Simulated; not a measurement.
# Al8P7C, PBE: a self-consistent calculation at fixed positions

Program: an electronic-structure code (development build), plane waves with its own PAW datasets. The cell is a crystal's, with a point defect. It was generated, and needn't be a real material.

## Input

Lengths are in Å, energies in eV and positions fractional. Keys for the starting density, mixing and convergence are left out.

```yaml
crystal:
  lattice:
    - [0.0, 5.4202002, 5.4202002]
    - [5.4202002, 0.0, 5.4202002]
    - [5.4202002, 5.4202002, 0.0]
  atoms:
    - { symbol: Al, position: [0.0, 0.0, 0.0] }
    - { symbol: Al, position: [0.0, 0.0, 0.5] }
    - { symbol: Al, position: [0.0, 0.5, 0.0] }
    - { symbol: Al, position: [0.995062171, 0.501645943, 0.501645943] }
    - { symbol: Al, position: [0.5, 0.0, 0.0] }
    - { symbol: Al, position: [0.501645943, 0.995062171, 0.501645943] }
    - { symbol: Al, position: [0.501645943, 0.501645943, 0.995062171] }
    - { symbol: Al, position: [0.501645943, 0.501645943, 0.501645943] }
    - { symbol: P, position: [0.125, 0.125, 0.125] }
    - { symbol: P, position: [0.125, 0.125, 0.625] }
    - { symbol: P, position: [0.125, 0.625, 0.125] }
    - { symbol: P, position: [0.125, 0.625, 0.625] }
    - { symbol: P, position: [0.625, 0.125, 0.125] }
    - { symbol: P, position: [0.625, 0.125, 0.625] }
    - { symbol: P, position: [0.625, 0.625, 0.125] }
    - { symbol: C, position: [0.625, 0.625, 0.625], spin: 1.0 }
kpoints:
  mp_grid: { grid: [3, 3, 3], shift: [0.0, 0.0, 0.0] }
magnetization:
  spin_polarized: true
scf:
  occupations: { method: fermi_dirac }
hamiltonian:
  pseudopotentials: { kind: paw }
  xc: pbe
basis:
  ecutwfc: 420
```

## Result

- Free energy: -9846.5882 eV per cell, -615.4118 eV per atom (its zero depends on the PAW datasets)
- Energy extrapolated to zero smearing: -9846.5076 eV per cell
- Valence electrons: 63
- k-points at the start of the run: 4
- Spin: collinear, with every site's spin moment under 0.01 μB

Electrons near each atom are the smooth valence density's integral over a sphere (radii in Å: Al 1.40, P 1.39, C 1.06). The spheres may overlap, only waves up to 11 Å⁻¹ are summed, and the values aren't ionic charges.

| Atom | Electrons |
|---|---|
| Al 1 | 2.38 |
| Al 2 | 2.38 |
| Al 3 | 2.38 |
| Al 4 | 2.22 |
| Al 5 | 2.38 |
| Al 6 | 2.22 |
| Al 7 | 2.22 |
| Al 8 | 2.22 |
| P 9 | 4.81 |
| P 10 | 4.79 |
| P 11 | 4.79 |
| P 12 | 4.79 |
| P 13 | 4.79 |
| P 14 | 4.79 |
| P 15 | 4.79 |
| C 16 | 3.40 |

Long-wave Fourier components of the smooth valence density, as its integral over the cell times exp(-iG·r), in electrons:

| h k l | d, Å | Re | Im |
|---|---|---|---|
| 0 0 1 | 6.259 | 0.27 | -0.13 |
| 0 1 0 | 6.259 | 0.27 | -0.13 |
| 1 0 0 | 6.259 | 0.27 | -0.13 |
| 1 1 1 | 6.259 | -0.27 | -0.13 |
| 0 1 1 | 5.420 | 0.00 | 0.08 |
| 1 0 1 | 5.420 | 0.00 | 0.08 |
| 1 1 0 | 5.420 | 0.00 | 0.08 |
| 0 1 -1 | 3.833 | 0.22 | 0.00 |
| 1 0 -1 | 3.833 | 0.22 | 0.00 |
| 1 1 2 | 3.833 | -0.22 | 0.00 |
| 1 2 1 | 3.833 | -0.22 | 0.00 |
| 1 -1 0 | 3.833 | 0.22 | 0.00 |
| 2 1 1 | 3.833 | -0.22 | 0.00 |
| 0 1 2 | 3.268 | 0.33 | 0.28 |

This state isn't known to be the ground state.
